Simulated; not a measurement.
# S6P2Hg2, PBE: a self-consistent calculation at fixed positions

Program: an electronic-structure code (development build), plane waves with its own PAW datasets. The cell is strained, with displaced atoms. It was generated, and needn't be a real material.

## Input

Lengths are in Å, energies in eV and positions fractional. Keys for the starting density, mixing and convergence are left out.

```yaml
crystal:
  lattice:
    - [6.084997, 0.009968, -0.049552]
    - [-2.960013, 5.300981, 0.097341]
    - [-1.930859, -1.814184, 6.34786]
  atoms:
    - { symbol: S, position: [0.051703, 0.345715, 0.185146] }
    - { symbol: S, position: [0.922299, 0.656623, 0.797053] }
    - { symbol: S, position: [0.30563, 0.292776, 0.733435] }
    - { symbol: S, position: [0.697385, 0.755444, 0.255616] }
    - { symbol: S, position: [0.557937, 0.162042, 0.299717] }
    - { symbol: S, position: [0.498599, 0.870373, 0.726779] }
    - { symbol: P, position: [0.439985, 0.41314, 0.282701] }
    - { symbol: P, position: [0.558938, 0.568618, 0.656711] }
    - { symbol: Hg, position: [0.875452, 0.273991, 0.674843] }
    - { symbol: Hg, position: [0.099737, 0.725182, 0.310093] }
kpoints:
  mp_grid: { grid: [4, 4, 3], shift: [0.0, 0.5, 0.0] }
magnetization:
  spin_polarized: false
scf:
  occupations: { method: fermi_dirac }
  lower_state_search: "off"
hamiltonian:
  pseudopotentials: { kind: paw }
  xc: pbe
basis:
  ecutwfc: 420
```

## Result

- Free energy: -34549.9103 eV per cell, -3454.9910 eV per atom (its zero depends on the PAW datasets)
- Energy extrapolated to zero smearing: -34549.9102 eV per cell
- Valence electrons: 86
- k-points at the start of the run: 24
- Spin: not polarised

Electrons near each atom are the smooth valence density's integral over a sphere (radii in Å: S 1.32, P 1.39, Hg 1.40). The spheres may overlap, only waves up to 11 Å⁻¹ are summed, and the values aren't ionic charges.

| Atom | Electrons |
|---|---|
| S 1 | 5.56 |
| S 2 | 5.76 |
| S 3 | 5.67 |
| S 4 | 5.54 |
| S 5 | 5.53 |
| S 6 | 5.39 |
| P 7 | 5.52 |
| P 8 | 5.83 |
| Hg 9 | 18.79 |
| Hg 10 | 18.68 |

Long-wave Fourier components of the smooth valence density, as the integral over the cell of the density times exp(-iG·r), in electrons:

| h k l | d, Å | Re | Im |
|---|---|---|---|
| 0 0 1 | 6.356 | -17.0 | -0.78 |
| 1 -1 0 | 5.196 | -18.1 | -0.66 |
| 0 1 0 | 5.121 | -11.8 | -0.66 |
| 1 0 0 | 4.929 | 15.4 | 4.15 |
| 1 0 -1 | 4.882 | 11.8 | -0.02 |
| 0 1 -1 | 4.622 | -20.0 | 1.71 |
| 1 -1 -1 | 4.306 | 23.0 | 0.72 |
| 1 -1 1 | 3.789 | -6.94 | 0.34 |
| 0 1 1 | 3.559 | 20.9 | 1.32 |
| 1 0 1 | 3.336 | -16.2 | -3.48 |
| 1 0 -2 | 3.292 | -19.1 | -0.31 |
| 0 0 2 | 3.178 | -34.3 | -2.64 |
| 0 1 -2 | 3.086 | 24.0 | -3.43 |
| 1 1 -1 | 3.068 | -28.7 | -0.12 |

This state isn't known to be the ground state.
